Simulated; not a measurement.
# F2, a composed functional: a self-consistent calculation at fixed positions

Program: an electronic-structure code (development build), plane waves with its own PAW datasets. The cell is a known structure type with other elements put in, at an estimated volume. It was generated, and needn't be a real material.

## Input

Lengths are in Å, energies in eV and positions fractional. Keys for the starting density, mixing and convergence are left out.

```yaml
crystal:
  lattice:
    - [2.447877, 0.0, 0.0]
    - [-1.223939, 2.119927, 0.0]
    - [0.0, 0.0, 3.915331]
  atoms:
    - { symbol: F, position: [0.3333, 0.6667, 0.25] }
    - { symbol: F, position: [0.6666, 0.3333, 0.75] }
kpoints:
  mp_grid: { grid: [8, 8, 5], shift: [0.0, 0.0, 0.0] }
magnetization:
  spin_polarized: false
scf:
  occupations: { method: gaussian, width: 0.0154 }
  lower_state_search: "off"
hamiltonian:
  pseudopotentials: { kind: paw }
  xc: { exchange: rpw86, correlation: none }
basis:
  ecutwfc: 420
```

## Result

- Free energy: -1606.2402 eV per cell, -803.1201 eV per atom (its zero depends on the PAW datasets)
- Energy extrapolated to zero smearing: -1606.2396 eV per cell
- Valence electrons: 14
- k-points at the start of the run: 63
- Spin: not polarised

Electrons near each atom are the smooth valence density's integral over a sphere (radii in Å: F 0.96). The spheres may overlap, only waves up to 11 Å⁻¹ are summed, and the values aren't ionic charges.

| Atom | Electrons |
|---|---|
| F 1 | 6.27 |
| F 2 | 6.27 |

Long-wave Fourier components of the smooth valence density, as its integral over the cell times exp(-iG·r), in electrons:

| h k l | d, Å | Re | Im |
|---|---|---|---|
| 0 1 0 | 2.120 | -4.06 | 0.00 |
| 1 0 0 | 2.120 | -4.07 | 0.00 |
| 1 -1 0 | 2.120 | -4.07 | 0.00 |
| 0 0 2 | 1.958 | -7.50 | 0.00 |
| 0 1 1 | 1.864 | 6.13 | 0.00 |
| 0 1 -1 | 1.864 | -6.13 | 0.00 |
| 1 -1 1 | 1.864 | 6.13 | 0.00 |
| 1 -1 -1 | 1.864 | -6.13 | 0.00 |
| 1 0 1 | 1.864 | -6.13 | 0.00 |
| 1 0 -1 | 1.864 | 6.13 | 0.00 |
| 0 1 2 | 1.438 | 2.41 | 0.00 |
| 0 1 -2 | 1.438 | 2.41 | 0.00 |
| 1 0 2 | 1.438 | 2.42 | 0.00 |
| 1 0 -2 | 1.438 | 2.42 | 0.00 |

This state isn't known to be the ground state.
